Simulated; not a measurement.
# NaScO2, ωPBEh: a self-consistent calculation at fixed positions

Program: an electronic-structure code (development build), plane waves with its own PAW datasets. The cell is strained, with displaced atoms. It was generated, and needn't be a real material.

## Input

Lengths are in Å, energies in eV and positions fractional. Keys for the starting density, mixing and convergence are left out.

```yaml
crystal:
  lattice:
    - [3.185359, 0.028821, -0.000802]
    - [-1.56772, 2.709776, 0.014383]
    - [-0.018014, -1.788465, 5.474018]
  atoms:
    - { symbol: Na, position: [0.466394, 0.987575, 0.509387] }
    - { symbol: Sc, position: [0.018822, 0.99599, 0.984064] }
    - { symbol: O, position: [0.224789, 0.545855, 0.797612] }
    - { symbol: O, position: [0.713297, 0.470848, 0.202764] }
kpoints:
  mp_grid: { grid: [5, 5, 2], shift: [0, 0, 0] }
magnetization:
  spin_polarized: false
scf:
  occupations: { method: fermi_dirac, width: 0.0325 }
hamiltonian:
  pseudopotentials: { kind: paw }
  xc: wpbeh
basis:
  ecutwfc: 420
```

## Result

The hybrid ran on the mesh above. Its free energy and density were then corrected to a 7×7×4 mesh, by adding the change that a PBE run showed between the two meshes.

- Free energy: -4765.4903 eV per cell, -1191.3726 eV per atom (its zero depends on the PAW datasets)
- Valence electrons: 32
- k-points at the start of the run: 26
- Spin: not polarised

Electrons near each atom are the smooth valence density's integral over a sphere (radii in Å: Na 1.40, Sc 1.40, O 0.95). The spheres may overlap, only waves up to 11 Å⁻¹ are summed, and the values aren't ionic charges.

| Atom | Electrons |
|---|---|
| Na 1 | 8.43 |
| Sc 2 | 10.10 |
| O 3 | 5.81 |
| O 4 | 5.72 |

Long-wave Fourier components of the smooth valence density, as the integral over the cell of the density times exp(-iG·r), in electrons:

| h k l | d, Å | Re | Im |
|---|---|---|---|
| 0 0 1 | 5.483 | 4.21 | 1.29 |
| 0 0 2 | 2.742 | 4.93 | 0.43 |
| 1 0 0 | 2.735 | -0.85 | -2.11 |
| 1 -1 0 | 2.694 | -2.36 | -2.06 |
| 0 1 -1 | 2.683 | -1.19 | -1.25 |
| 1 0 -1 | 2.623 | 3.61 | -1.10 |
| 0 1 0 | 2.594 | 3.74 | 1.05 |
| 1 -1 1 | 2.585 | 3.80 | -1.79 |
| 1 0 1 | 2.303 | 17.5 | 2.15 |
| 1 -1 -1 | 2.279 | 16.5 | 1.55 |
| 0 1 -2 | 2.260 | 17.1 | -0.04 |
| 1 0 -2 | 2.115 | -4.53 | -3.85 |
| 0 1 1 | 2.109 | -4.55 | 0.60 |
| 1 -1 2 | 2.094 | -3.62 | -0.47 |

This state isn't known to be the ground state.
